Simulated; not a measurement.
# Re2Ge2Cd2, PBE with spin-orbit coupling: a self-consistent calculation at fixed positions

Program: an electronic-structure code (development build), plane waves with its own PAW datasets. The cell is a known structure type with other elements put in, at an estimated volume. It was generated, and needn't be a real material.

## Input

Lengths are in Å, energies in eV and positions fractional. Keys for the starting density, mixing and convergence are left out.

```yaml
crystal:
  lattice:
    - [4.217431, 0.0, 0.0]
    - [-2.108716, 3.652407, 0.0]
    - [0.0, 0.0, 8.434862]
  atoms:
    - { symbol: Re, position: [0.0, 0.0, 0.0] }
    - { symbol: Re, position: [0.0, 0.0, 0.5] }
    - { symbol: Ge, position: [0.3333, 0.6667, 0.75] }
    - { symbol: Ge, position: [0.6666, 0.3333, 0.25] }
    - { symbol: Cd, position: [0.3333, 0.6667, 0.25] }
    - { symbol: Cd, position: [0.6666, 0.3333, 0.75] }
kpoints:
  mp_grid: { grid: [5, 5, 2], shift: [0.0, 0.0, 0.0] }
magnetization:
  noncollinear: true
  spin_orbit: true
scf:
  occupations: { method: fermi_dirac }
hamiltonian:
  pseudopotentials: { kind: paw_fr }
  xc: pbe
basis:
  ecutwfc: 420
```

## Result

- Free energy: -46883.4615 eV per cell, -7813.9102 eV per atom (its zero depends on the PAW datasets)
- Energy extrapolated to zero smearing: -46883.2909 eV per cell
- Valence electrons: 98
- k-points at the start of the run: 18
- Spin: spinor wavefunctions, with every site's spin moment under 0.01 μB

Electrons near each atom are the smooth valence density's integral over a sphere (radii in Å: Re 1.40, Ge 1.40, Cd 1.40). The spheres may overlap, only waves up to 11 Å⁻¹ are summed, and the values aren't ionic charges.

| Atom | Electrons |
|---|---|
| Re 1 | 13.03 |
| Re 2 | 13.03 |
| Ge 3 | 13.05 |
| Ge 4 | 13.05 |
| Cd 5 | 19.06 |
| Cd 6 | 19.06 |

Long-wave Fourier components of the smooth valence density, as its integral over the cell times exp(-iG·r), in electrons:

| h k l | d, Å | Re | Im |
|---|---|---|---|
| 0 0 2 | 4.217 | -33.0 | 0.00 |
| 0 1 0 | 3.652 | -6.16 | 0.00 |
| 1 0 0 | 3.652 | -6.18 | -0.01 |
| 1 -1 0 | 3.652 | -6.18 | -0.01 |
| 0 1 1 | 3.352 | 7.20 | 0.00 |
| 0 1 -1 | 3.352 | -7.20 | 0.00 |
| 1 0 1 | 3.352 | -7.20 | 0.00 |
| 1 0 -1 | 3.352 | 7.20 | 0.00 |
| 1 -1 1 | 3.352 | 7.20 | 0.00 |
| 1 -1 -1 | 3.352 | -7.20 | 0.00 |
| 0 1 2 | 2.761 | 36.5 | 0.00 |
| 0 1 -2 | 2.761 | 36.5 | 0.00 |
| 1 0 2 | 2.761 | 36.6 | 0.01 |
| 1 0 -2 | 2.761 | 36.6 | 0.01 |

A later search on this cell and these settings reached a state 84 meV per atom lower, so the state above isn't the ground state.
